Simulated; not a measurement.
# Nb2P2, revPBE with spin-orbit coupling: a self-consistent calculation at fixed positions

Program: an electronic-structure code (development build), plane waves with its own PAW datasets. The cell is strained, with displaced atoms. It was generated, and needn't be a real material.

## Input

Lengths are in Å, energies in eV and positions fractional. Keys for the starting density, mixing and convergence are left out.

```yaml
crystal:
  lattice:
    - [-0.024981, 3.400303, -0.002861]
    - [3.429619, -0.024981, -0.009304]
    - [1.71824, 1.692556, -5.863553]
  atoms:
    - { symbol: Nb, position: [0.000562, 0.04679, 0.009033], spin: 1, spin_axis: [0.27101, 0.26696, -0.92482] }
    - { symbol: Nb, position: [0.763051, 0.275698, 0.482064], spin: 1, spin_axis: [0.27101, 0.26696, -0.92482] }
    - { symbol: P, position: [0.494382, 0.507801, 0.990289] }
    - { symbol: P, position: [0.277462, 0.779081, 0.481638] }
kpoints:
  mp_grid: { grid: [6, 6, 3], shift: [0.5, 0.0, 0.0] }
magnetization:
  noncollinear: true
  spin_orbit: true
scf:
  occupations: { method: fermi_dirac }
hamiltonian:
  pseudopotentials: { kind: paw_fr }
  xc: revpbe
basis:
  ecutwfc: 420
```

## Result

- Free energy: -10633.3530 eV per cell, -2658.3382 eV per atom (its zero depends on the PAW datasets)
- Energy extrapolated to zero smearing: -10633.3155 eV per cell
- Valence electrons: 36
- k-points at the start of the run: 108
- Spin: spinor wavefunctions, with every site's spin moment under 0.01 μB

Electrons near each atom are the smooth valence density's integral over a sphere (radii in Å: Nb 1.40, P 1.39). The spheres may overlap, only waves up to 11 Å⁻¹ are summed, and the values aren't ionic charges.

| Atom | Electrons |
|---|---|
| Nb 1 | 11.59 |
| Nb 2 | 11.54 |
| P 3 | 5.02 |
| P 4 | 4.97 |

Long-wave Fourier components of the smooth valence density, as its integral over the cell times exp(-iG·r), in electrons:

| h k l | d, Å | Re | Im |
|---|---|---|---|
| 0 0 1 | 5.857 | 0.07 | -2.04 |
| 0 1 1 | 3.296 | 5.08 | 2.67 |
| 0 1 0 | 3.286 | 4.19 | -7.40 |
| 1 0 1 | 3.267 | 5.69 | -5.99 |
| 1 0 0 | 3.264 | 5.55 | 5.19 |
| 0 0 2 | 2.929 | 16.4 | 1.33 |
| 0 1 2 | 2.584 | 4.25 | -6.77 |
| 0 1 -1 | 2.570 | 5.41 | 2.99 |
| 1 0 2 | 2.566 | 3.59 | 3.46 |
| 1 0 -1 | 2.562 | 3.62 | -4.00 |
| 1 -1 0 | 2.432 | -0.19 | 1.13 |
| 1 1 1 | 2.397 | -0.25 | -0.81 |
| 1 -1 -1 | 2.248 | 10.1 | 1.33 |
| 1 -1 1 | 2.244 | 10.2 | 2.08 |

This state isn't known to be the ground state.
